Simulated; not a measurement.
# Fe2Ga2, HSE06: a self-consistent calculation at fixed positions

Program: an electronic-structure code (development build), plane waves with its own PAW datasets. The cell is a known structure type with other elements put in, then strained and with its atoms displaced. It was generated, and needn't be a real material.

## Input

Lengths are in Å, energies in eV and positions fractional. Keys for the starting density, mixing and convergence are left out.

```yaml
crystal:
  lattice:
    - [3.733892, -0.067679, -0.003861]
    - [1.952795, -4.910006, 0.057688]
    - [0.003635, 0.04425, -3.588827]
  atoms:
    - { symbol: Fe, position: [0.351975, 0.276407, 0.757452], spin: 4.0 }
    - { symbol: Fe, position: [0.666499, 0.718701, 0.207761], spin: -4.0 }
    - { symbol: Ga, position: [0.137096, 0.843635, 0.750558] }
    - { symbol: Ga, position: [0.904898, 0.152155, 0.239147] }
kpoints:
  mp_grid: { grid: [3, 2, 3], shift: [0, 0, 0] }
magnetization:
  spin_polarized: true
scf:
  occupations: { method: fermi_dirac }
hamiltonian:
  pseudopotentials: { kind: paw }
  xc: hse06
basis:
  ecutwfc: 420
```

## Result

The hybrid ran on the mesh above. Its free energy and density were then corrected to a 5×4×5 mesh, by adding the change that a PBE run showed between the two meshes.

- Free energy: -16523.9250 eV per cell, -4130.9812 eV per atom (its zero depends on the PAW datasets)
- Valence electrons: 58
- k-points at the start of the run: 10
- Spin: collinear
- Total spin moment of the cell: about 0.0 μB

Electrons near each atom are the smooth valence density's integral over a sphere (radii in Å: Fe 1.40, Ga 1.40). The spheres may overlap, only waves up to 11 Å⁻¹ are summed, and the values aren't ionic charges. The spin moments are the program's own, from other spheres that don't overlap.

| Atom | Electrons | Spin moment, μB |
|---|---|---|
| Fe 1 | 15.19 | 3.09 |
| Fe 2 | 15.20 | -3.05 |
| Ga 3 | 12.35 | 0.02 |
| Ga 4 | 12.33 | -0.03 |

Long-wave Fourier components of the smooth valence density, as its integral over the cell times exp(-iG·r), in electrons:

| h k l | d, Å | Re | Im |
|---|---|---|---|
| 0 1 0 | 4.873 | 7.57 | 0.09 |
| 0 0 1 | 3.588 | 4.59 | 0.45 |
| 1 1 0 | 3.528 | 1.20 | -1.52 |
| 1 0 0 | 3.444 | 1.00 | -1.14 |
| 0 1 -1 | 2.924 | -7.14 | 1.82 |
| 0 1 1 | 2.856 | 6.49 | 1.96 |
| 1 1 -1 | 2.523 | 15.9 | -2.43 |
| 1 1 1 | 2.507 | -19.4 | -0.80 |
| 1 0 1 | 2.499 | 26.2 | -0.36 |
| 1 2 0 | 2.495 | 22.0 | -1.05 |
| 1 0 -1 | 2.471 | -28.2 | 4.73 |
| 0 2 0 | 2.436 | -24.3 | -0.72 |
| 1 -1 0 | 2.408 | 16.1 | -1.04 |
| 1 2 -1 | 2.065 | 25.4 | -3.50 |

This state isn't known to be the ground state.
